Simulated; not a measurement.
# I2Cl4Cs2N, PBEsol: a self-consistent calculation at fixed positions

Program: an electronic-structure code (development build), plane waves with its own PAW datasets. The cell is a known structure type with other elements put in, at an estimated volume. It was generated, and needn't be a real material.

## Input

Lengths are in Å, energies in eV and positions fractional. Keys for the starting density, mixing and convergence are left out.

```yaml
crystal:
  lattice:
    - [-3.995289, 3.995289, 4.409457]
    - [3.995289, -3.995289, 4.409457]
    - [3.995289, 3.995289, -4.409457]
  atoms:
    - { symbol: I, position: [0.34743, 0.34743, 0.0] }
    - { symbol: I, position: [0.65257, 0.65257, 0.0] }
    - { symbol: Cl, position: [0.1997, 0.1997, 0.3994] }
    - { symbol: Cl, position: [0.1997, 0.8003, 0.0] }
    - { symbol: Cl, position: [0.8003, 0.8003, 0.6006] }
    - { symbol: Cl, position: [0.8003, 0.1997, 0.0] }
    - { symbol: Cs, position: [0.75, 0.25, 0.5] }
    - { symbol: Cs, position: [0.25, 0.75, 0.5] }
    - { symbol: "N", position: [0.0, 0.0, 0.0] }
kpoints:
  mp_grid: { grid: [3, 3, 3], shift: [0.0, 0.0, 0.0] }
magnetization:
  spin_polarized: false
scf:
  occupations: { method: tetrahedron }
  lower_state_search: "off"
hamiltonian:
  pseudopotentials: { kind: paw }
  xc: pbesol
basis:
  ecutwfc: 420
```

## Result

- Free energy: -30661.5461 eV per cell, -3406.8385 eV per atom (its zero depends on the PAW datasets)
- Valence electrons: 85
- k-points at the start of the run: 6
- Spin: not polarised

Electrons near each atom are the smooth valence density's integral over a sphere (radii in Å: I 1.40, Cl 1.28, Cs 1.40, N 1.02). The spheres may overlap, only waves up to 11 Å⁻¹ are summed, and the values aren't ionic charges.

| Atom | Electrons |
|---|---|
| I 1 | 14.98 |
| I 2 | 14.98 |
| Cl 3 | 6.09 |
| Cl 4 | 6.09 |
| Cl 5 | 6.09 |
| Cl 6 | 6.09 |
| Cs 7 | 6.68 |
| Cs 8 | 6.68 |
| N 9 | 4.17 |

Long-wave Fourier components of the smooth valence density, as its integral over the cell times exp(-iG·r), in electrons:

| h k l | d, Å | Re | Im |
|---|---|---|---|
| 0 1 -1 | 5.921 | -4.94 | 0.00 |
| 0 1 0 | 5.921 | -4.94 | 0.00 |
| 1 0 0 | 5.921 | -4.94 | 0.00 |
| 1 0 -1 | 5.921 | -4.94 | 0.00 |
| 0 0 1 | 5.650 | 22.5 | 0.00 |
| 1 -1 0 | 5.650 | 22.5 | 0.00 |
| 1 1 -1 | 4.410 | 5.22 | 0.00 |
| 1 -1 1 | 3.995 | 22.1 | 0.00 |
| 1 -1 -1 | 3.995 | 22.1 | 0.00 |
| 0 2 -1 | 3.476 | 5.14 | 0.00 |
| 1 1 0 | 3.476 | 5.14 | 0.00 |
| 1 1 -2 | 3.476 | 5.14 | 0.00 |
| 2 0 -1 | 3.476 | 5.14 | 0.00 |
| 0 1 -2 | 3.312 | -13.1 | 0.00 |

This state isn't known to be the ground state.
